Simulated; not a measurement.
# O4H8, PBE: a self-consistent calculation at fixed positions

Program: an electronic-structure code (development build), plane waves with its own PAW datasets. The cell is strained, with displaced atoms. It was generated, and needn't be a real material.

## Input

Lengths are in Å, energies in eV and positions fractional. Keys for the starting density, mixing and convergence are left out.

```yaml
crystal:
  lattice:
    - [4.566172, -0.037112, 0.010961]
    - [2.315227, -3.97524, -0.008276]
    - [-0.017841, -0.025856, -7.541291]
  atoms:
    - { symbol: O, position: [0.722622, 0.639149, 0.938142] }
    - { symbol: O, position: [0.350065, 0.340784, 0.443346] }
    - { symbol: O, position: [0.322927, 0.36063, 0.054469] }
    - { symbol: O, position: [0.691985, 0.651278, 0.555124] }
    - { symbol: H, position: [0.668614, 0.652155, 0.806616] }
    - { symbol: H, position: [0.29804, 0.385582, 0.295283] }
    - { symbol: H, position: [0.537255, 0.91379, 0.991229] }
    - { symbol: H, position: [0.506574, 0.037094, 0.473167] }
    - { symbol: H, position: [0.465148, 0.453377, 0.020164] }
    - { symbol: H, position: [0.584903, 0.513511, 0.505073] }
    - { symbol: H, position: [0.084638, 0.464763, 0.017084] }
    - { symbol: H, position: [0.926761, 0.544706, 0.50871] }
kpoints:
  mp_grid: { grid: [5, 5, 3], shift: [0.5, 0.0, 0.0] }
magnetization:
  spin_polarized: false
scf:
  occupations: { method: fermi_dirac }
  lower_state_search: "off"
hamiltonian:
  pseudopotentials: { kind: paw }
  xc: pbe
basis:
  ecutwfc: 420
```

## Result

- Free energy: -2397.6956 eV per cell, -199.8080 eV per atom (its zero depends on the PAW datasets)
- Energy extrapolated to zero smearing: -2397.6956 eV per cell
- Valence electrons: 32
- k-points at the start of the run: 38
- Spin: not polarised

Electrons near each atom are the smooth valence density's integral over a sphere (radii in Å: O 0.95, H 0.66). The spheres may overlap, only waves up to 11 Å⁻¹ are summed, and the values aren't ionic charges.

| Atom | Electrons |
|---|---|
| O 1 | 5.83 |
| O 2 | 5.72 |
| O 3 | 5.99 |
| O 4 | 5.92 |
| H 5 | 0.93 |
| H 6 | 0.71 |
| H 7 | 0.65 |
| H 8 | 0.61 |
| H 9 | 1.01 |
| H 10 | 0.87 |
| H 11 | 1.04 |
| H 12 | 1.00 |

Long-wave Fourier components of the smooth valence density, as the integral over the cell of the density times exp(-iG·r), in electrons:

| h k l | d, Å | Re | Im |
|---|---|---|---|
| 0 0 1 | 7.541 | -0.04 | -0.03 |
| 1 1 0 | 3.983 | -12.1 | 1.37 |
| 0 1 0 | 3.956 | -14.5 | -0.01 |
| 1 0 0 | 3.927 | -9.83 | 1.34 |
| 0 0 2 | 3.771 | 17.9 | 1.06 |
| 1 1 -1 | 3.523 | -7.57 | 1.48 |
| 1 1 1 | 3.521 | 6.47 | -0.17 |
| 0 1 1 | 3.514 | -7.16 | 0.18 |
| 1 0 -1 | 3.494 | 8.71 | -1.69 |
| 0 1 -1 | 3.493 | 5.67 | 0.33 |
| 1 0 1 | 3.472 | -5.92 | 0.05 |
| 1 1 -2 | 2.739 | -6.85 | 1.63 |
| 0 1 2 | 2.739 | -8.10 | -0.15 |
| 1 1 2 | 2.737 | -6.90 | 0.14 |

This state isn't known to be the ground state.
